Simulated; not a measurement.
# InNOs3, r2SCAN with spin-orbit coupling: a self-consistent calculation at fixed positions

Program: an electronic-structure code (development build), plane waves with its own PAW datasets. The cell is a known structure type with other elements put in, at an estimated volume. It was generated, and needn't be a real material.

## Input

Lengths are in Å, energies in eV and positions fractional. Keys for the starting density, mixing and convergence are left out.

```yaml
crystal:
  lattice:
    - [4.118671, 0.0, 0.0]
    - [0.0, 4.118671, 0.0]
    - [0.0, 0.0, 4.118671]
  atoms:
    - { symbol: In, position: [0.0, 0.0, 0.0] }
    - { symbol: "N", position: [0.5, 0.5, 0.5] }
    - { symbol: Os, position: [0.5, 0.5, 0.0], spin: 2, spin_axis: [0.0, 0.0, 1.0] }
    - { symbol: Os, position: [0.0, 0.5, 0.5], spin: 2, spin_axis: [0.0, 0.0, 1.0] }
    - { symbol: Os, position: [0.5, 0.0, 0.5], spin: 2, spin_axis: [0.0, 0.0, 1.0] }
kpoints:
  mp_grid: { grid: [5, 5, 5], shift: [0.0, 0.0, 0.0] }
magnetization:
  noncollinear: true
  spin_orbit: true
scf:
  occupations: { method: fermi_dirac, width: 0.096 }
hamiltonian:
  pseudopotentials: { kind: paw_fr }
  xc: r2scan
basis:
  ecutwfc: 500
```

## Result

- Free energy: -40102.3399 eV per cell, -8020.4680 eV per atom (its zero depends on the PAW datasets)
- Energy extrapolated to zero smearing: -40102.2977 eV per cell
- Valence electrons: 66
- k-points at the start of the run: 18
- Spin: spinor wavefunctions, with every site's spin moment under 0.01 μB

Electrons near each atom are the smooth valence density's integral over a sphere (radii in Å: In 1.40, N 1.02, Os 1.40). The spheres may overlap, only waves up to 11 Å⁻¹ are summed, and the values aren't ionic charges.

| Atom | Electrons |
|---|---|
| In 1 | 11.62 |
| N 2 | 5.31 |
| Os 3 | 15.07 |
| Os 4 | 15.07 |
| Os 5 | 15.07 |

Long-wave Fourier components of the smooth valence density, as its integral over the cell times exp(-iG·r), in electrons:

| h k l | d, Å | Re | Im |
|---|---|---|---|
| 0 0 1 | 4.119 | -6.05 | 0.00 |
| 0 1 0 | 4.119 | -6.05 | 0.00 |
| 1 0 0 | 4.119 | -6.05 | 0.00 |
| 0 1 1 | 2.912 | 1.59 | 0.00 |
| 0 1 -1 | 2.912 | 1.59 | 0.00 |
| 1 0 1 | 2.912 | 1.59 | 0.00 |
| 1 0 -1 | 2.912 | 1.59 | 0.00 |
| 1 1 0 | 2.912 | 1.59 | 0.00 |
| 1 -1 0 | 2.912 | 1.59 | 0.00 |
| 1 1 1 | 2.378 | 23.7 | 0.00 |
| 1 1 -1 | 2.378 | 23.7 | 0.00 |
| 1 -1 1 | 2.378 | 23.7 | 0.00 |
| 1 -1 -1 | 2.378 | 23.7 | 0.00 |
| 0 0 2 | 2.059 | 23.3 | 0.00 |

This state isn't known to be the ground state.
